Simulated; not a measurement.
# RbH, a composed functional: a self-consistent calculation at fixed positions

Program: an electronic-structure code (development build), plane waves with its own PAW datasets. The cell matches entry 4106785 of the Crystallography Open Database, at 1.048 times its volume per atom.

## Input

Lengths are in Å, energies in eV and positions fractional. Keys for the starting density, mixing and convergence are left out.

```yaml
crystal:
  lattice:
    - [0.0, 3.06046648, 3.06046648]
    - [3.06046648, 0.0, 3.06046648]
    - [3.06046648, 3.06046648, 0.0]
  atoms:
    - { symbol: Rb, position: [0.0, 0.0, 0.0] }
    - { symbol: H, position: [0.5, 0.5, 0.5] }
kpoints:
  mp_grid: { grid: [5, 5, 5], shift: [0.0, 0.0, 0.0] }
magnetization:
  spin_polarized: false
scf:
  occupations: { method: fermi_dirac }
  lower_state_search: "off"
hamiltonian:
  pseudopotentials: { kind: paw }
  xc: { exchange: r2scan, correlation: pbesol }
basis:
  ecutwfc: 500
```

## Result

- Free energy: -3301.3886 eV per cell, -1650.6943 eV per atom (its zero depends on the PAW datasets)
- Energy extrapolated to zero smearing: -3301.3886 eV per cell
- Valence electrons: 10
- k-points at the start of the run: 10
- Spin: not polarised

Electrons near each atom are the smooth valence density's integral over a sphere (radii in Å: Rb 1.40, H 0.66). The spheres may overlap, only waves up to 11 Å⁻¹ are summed, and the values aren't ionic charges.

| Atom | Electrons |
|---|---|
| Rb 1 | 7.47 |
| H 2 | 0.60 |

Long-wave Fourier components of the smooth valence density, as its integral over the cell times exp(-iG·r), in electrons:

| h k l | d, Å | Re | Im |
|---|---|---|---|
| 0 0 1 | 3.534 | 4.03 | 0.00 |
| 0 1 0 | 3.534 | 4.03 | 0.00 |
| 1 0 0 | 3.534 | 4.03 | 0.00 |
| 1 1 1 | 3.534 | 4.03 | 0.00 |
| 0 1 1 | 3.061 | 5.20 | 0.00 |
| 1 0 1 | 3.061 | 5.20 | 0.00 |
| 1 1 0 | 3.061 | 5.20 | 0.00 |
| 0 1 -1 | 2.164 | 2.81 | 0.00 |
| 1 0 -1 | 2.164 | 2.81 | 0.00 |
| 1 1 2 | 2.164 | 2.81 | 0.00 |
| 1 2 1 | 2.164 | 2.81 | 0.00 |
| 1 -1 0 | 2.164 | 2.81 | 0.00 |
| 2 1 1 | 2.164 | 2.81 | 0.00 |
| 0 1 2 | 1.845 | 1.04 | 0.00 |

This state isn't known to be the ground state.
